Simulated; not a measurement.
# La3Sn7Co2, r2SCAN: a self-consistent calculation at fixed positions

Program: an electronic-structure code (development build), plane waves with its own PAW datasets. The cell is a slab in vacuum. It was generated, and needn't be a real material.

## Input

Lengths are in Å, energies in eV and positions fractional. Keys for the starting density, mixing and convergence are left out.

```yaml
crystal:
  lattice:
    - [4.597453, 0.0, 0.0]
    - [-0.049868, 14.023839, 0.0]
    - [0.0, 0.0, 16.500154]
  atoms:
    - { symbol: La, position: [0.98484, 0.651481, 0.154067] }
    - { symbol: La, position: [0.992335, 0.366674, 0.054515] }
    - { symbol: Sn, position: [0.464608, 0.843569, 0.12661] }
    - { symbol: Sn, position: [0.523818, 0.19729, 0.073972] }
    - { symbol: La, position: [0.556993, 0.027069, 0.245335] }
    - { symbol: Sn, position: [0.998245, 0.029564, 0.098589] }
    - { symbol: Sn, position: [0.457807, 0.472603, 0.185473] }
    - { symbol: Sn, position: [0.551001, 0.565148, 0.024029] }
    - { symbol: Sn, position: [0.037676, 0.235409, 0.215552] }
    - { symbol: Sn, position: [0.997649, 0.875539, 0.272519] }
    - { symbol: Co, position: [0.561193, 0.301251, 0.200287] }
    - { symbol: Co, position: [0.483014, 0.803831, 0.273249] }
kpoints:
  mp_grid: { grid: [4, 2, 1], shift: [0.0, 0.5, 0.0] }
magnetization:
  spin_polarized: false
scf:
  occupations: { method: gaussian, width: 0.1147 }
  lower_state_search: "off"
hamiltonian:
  pseudopotentials: { kind: paw }
  xc: r2scan
basis:
  ecutwfc: 500
```

## Result

- Free energy: -71324.1705 eV per cell, -5943.6809 eV per atom (its zero depends on the PAW datasets)
- Energy extrapolated to zero smearing: -71324.1230 eV per cell
- Valence electrons: 165
- k-points at the start of the run: 4
- Spin: not polarised

Electrons near each atom are the smooth valence density's integral over a sphere (radii in Å: La 1.40, Sn 1.40, Co 1.39). The spheres may overlap, only waves up to 11 Å⁻¹ are summed, and the values aren't ionic charges.

| Atom | Electrons |
|---|---|
| La 1 | 8.10 |
| La 2 | 8.13 |
| Sn 3 | 12.21 |
| Sn 4 | 12.23 |
| La 5 | 8.20 |
| Sn 6 | 12.12 |
| Sn 7 | 12.30 |
| Sn 8 | 12.19 |
| Sn 9 | 12.32 |
| Sn 10 | 12.39 |
| Co 11 | 16.72 |
| Co 12 | 16.53 |

Long-wave Fourier components of the smooth valence density, as its integral over the cell times exp(-iG·r), in electrons:

| h k l | d, Å | Re | Im |
|---|---|---|---|
| 0 0 1 | 16.500 | 71.9 | -121 |
| 0 1 0 | 14.024 | 7.81 | -5.97 |
| 0 1 1 | 10.686 | -11.4 | -29.4 |
| 0 1 -1 | 10.686 | -9.01 | -0.17 |
| 0 0 2 | 8.250 | -43.2 | -70.4 |
| 0 1 2 | 7.111 | -38.1 | -2.06 |
| 0 1 -2 | 7.111 | 1.77 | -12.2 |
| 0 2 0 | 7.012 | -15.6 | 21.8 |
| 0 2 1 | 6.453 | 30.5 | 12.4 |
| 0 2 -1 | 6.453 | -23.6 | -27.0 |
| 0 0 3 | 5.500 | -22.7 | 10.7 |
| 0 2 2 | 5.343 | 20.7 | -29.5 |
| 0 2 -2 | 5.343 | 25.2 | -33.9 |
| 0 1 3 | 5.120 | -4.66 | 21.9 |

This state isn't known to be the ground state.
